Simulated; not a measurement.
# IrCs2F6, r2SCAN: a self-consistent calculation at fixed positions

Program: an electronic-structure code (development build), plane waves with its own PAW datasets. The cell is strained, with displaced atoms. It was generated, and needn't be a real material.

## Input

Lengths are in Å, energies in eV and positions fractional. Keys for the starting density, mixing and convergence are left out.

```yaml
crystal:
  lattice:
    - [6.261845, 0.011743, -0.00305]
    - [-3.120752, 5.42724, 0.013195]
    - [-0.002447, 0.010812, 5.026166]
  atoms:
    - { symbol: Ir, position: [0.012083, 0.016159, 0.48318] }
    - { symbol: Cs, position: [0.663665, 0.30435, 0.200405] }
    - { symbol: Cs, position: [0.356661, 0.680366, 0.771798] }
    - { symbol: F, position: [0.161753, 0.306403, 0.273048] }
    - { symbol: F, position: [0.661784, 0.810707, 0.307476] }
    - { symbol: F, position: [0.18987, 0.863311, 0.269572] }
    - { symbol: F, position: [0.337619, 0.164991, 0.699573] }
    - { symbol: F, position: [0.861366, 0.710933, 0.704708] }
    - { symbol: F, position: [0.870591, 0.18524, 0.746697] }
kpoints:
  mp_grid: { grid: [4, 4, 4], shift: [0.5, 0.0, 0.5] }
magnetization:
  spin_polarized: false
scf:
  occupations: { method: fermi_dirac, width: 0.0125 }
  lower_state_search: "off"
hamiltonian:
  pseudopotentials: { kind: paw }
  xc: r2scan
basis:
  ecutwfc: 500
```

## Result

- Free energy: -28182.3266 eV per cell, -3131.3696 eV per atom (its zero depends on the PAW datasets)
- Energy extrapolated to zero smearing: -28182.3171 eV per cell
- Valence electrons: 77
- k-points at the start of the run: 32
- Spin: not polarised

Electrons near each atom are the smooth valence density's integral over a sphere (radii in Å: Ir 1.40, Cs 1.40, F 0.96). The spheres may overlap, only waves up to 11 Å⁻¹ are summed, and the values aren't ionic charges.

| Atom | Electrons |
|---|---|
| Ir 1 | 15.85 |
| Cs 2 | 6.70 |
| Cs 3 | 6.70 |
| F 4 | 6.73 |
| F 5 | 6.67 |
| F 6 | 6.67 |
| F 7 | 6.67 |
| F 8 | 6.69 |
| F 9 | 6.66 |

Long-wave Fourier components of the smooth valence density, as the integral over the cell of the density times exp(-iG·r), in electrons:

| h k l | d, Å | Re | Im |
|---|---|---|---|
| 1 0 0 | 5.434 | 14.5 | -2.48 |
| 0 1 0 | 5.433 | 18.0 | -2.00 |
| 1 -1 0 | 5.417 | 16.4 | 0.63 |
| 0 0 1 | 5.026 | -18.8 | -1.19 |
| 0 1 1 | 3.697 | -12.2 | -2.85 |
| 1 0 1 | 3.692 | -15.1 | 2.11 |
| 1 -1 -1 | 3.690 | -16.8 | 1.46 |
| 1 0 -1 | 3.688 | -9.03 | 0.55 |
| 0 1 -1 | 3.682 | -14.8 | 0.51 |
| 1 -1 1 | 3.679 | -14.3 | -0.68 |
| 1 1 0 | 3.140 | 5.23 | -5.19 |
| 2 -1 0 | 3.131 | 5.50 | 0.67 |
| 1 -2 0 | 3.130 | 5.70 | -3.08 |
| 2 0 0 | 2.717 | -4.84 | 0.93 |

This state isn't known to be the ground state.
